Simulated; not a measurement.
# AlBiGd3, a composed functional: a self-consistent calculation at fixed positions

Program: an electronic-structure code (development build), plane waves with its own PAW datasets. The cell is a known structure type with other elements put in, at an estimated volume. It was generated, and needn't be a real material.

## Input

Lengths are in Å, energies in eV and positions fractional. Keys for the starting density, mixing and convergence are left out.

```yaml
crystal:
  lattice:
    - [5.1581213, 0.0, 0.0]
    - [0.0, 5.1581213, 0.0]
    - [0.0, 0.0, 5.1581213]
  atoms:
    - { symbol: Al, position: [0.5, 0.5, 0.5] }
    - { symbol: Bi, position: [0.0, 0.0, 0.0] }
    - { symbol: Gd, position: [0.0, 0.5, 0.5], spin: 7.0 }
    - { symbol: Gd, position: [0.5, 0.0, 0.5], spin: -7.0 }
    - { symbol: Gd, position: [0.5, 0.5, 0.0], spin: 7.0 }
kpoints:
  mp_grid: { grid: [4, 4, 4], shift: [0, 0, 0] }
magnetization:
  spin_polarized: true
scf:
  occupations: { method: fermi_dirac, width: 0.0343 }
hamiltonian:
  pseudopotentials: { kind: paw }
  xc: { preset: r2scan0, exx: 0.174 }
basis:
  ecutwfc: 500
```

## Result

- Free energy: -40983.8000 eV per cell, -8196.7600 eV per atom (its zero depends on the PAW datasets)
- Energy extrapolated to zero smearing: -40983.7998 eV per cell
- Valence electrons: 72
- k-points at the start of the run: 18
- Spin: collinear
- Total spin moment of the cell: about 7.2 μB

Electrons near each atom are the smooth valence density's integral over a sphere (radii in Å: Al 1.40, Bi 1.40, Gd 1.40). The spheres may overlap, only waves up to 11 Å⁻¹ are summed, and the values aren't ionic charges. The spin moments are the program's own, from other spheres that don't overlap.

| Atom | Electrons | Spin moment, μB |
|---|---|---|
| Al 1 | 2.97 | -0.01 |
| Bi 2 | 12.87 | -0.05 |
| Gd 3 | 15.83 | 7.07 |
| Gd 4 | 15.85 | -7.12 |
| Gd 5 | 15.83 | 7.07 |

Long-wave Fourier components of the smooth valence density, as its integral over the cell times exp(-iG·r), in electrons:

| h k l | d, Å | Re | Im |
|---|---|---|---|
| 0 0 1 | 5.158 | -4.66 | 0.00 |
| 0 1 0 | 5.158 | -4.63 | 0.00 |
| 1 0 0 | 5.158 | -4.66 | 0.00 |
| 0 1 1 | 3.647 | -1.17 | 0.00 |
| 0 1 -1 | 3.647 | -1.17 | 0.00 |
| 1 0 1 | 3.647 | -1.17 | 0.00 |
| 1 0 -1 | 3.647 | -1.17 | 0.00 |
| 1 1 0 | 3.647 | -1.17 | 0.00 |
| 1 -1 0 | 3.647 | -1.17 | 0.00 |
| 1 1 1 | 2.978 | 38.2 | 0.00 |
| 1 1 -1 | 2.978 | 38.2 | 0.00 |
| 1 -1 1 | 2.978 | 38.2 | 0.00 |
| 1 -1 -1 | 2.978 | 38.2 | 0.00 |
| 0 0 2 | 2.579 | 33.4 | 0.00 |

This state isn't known to be the ground state.
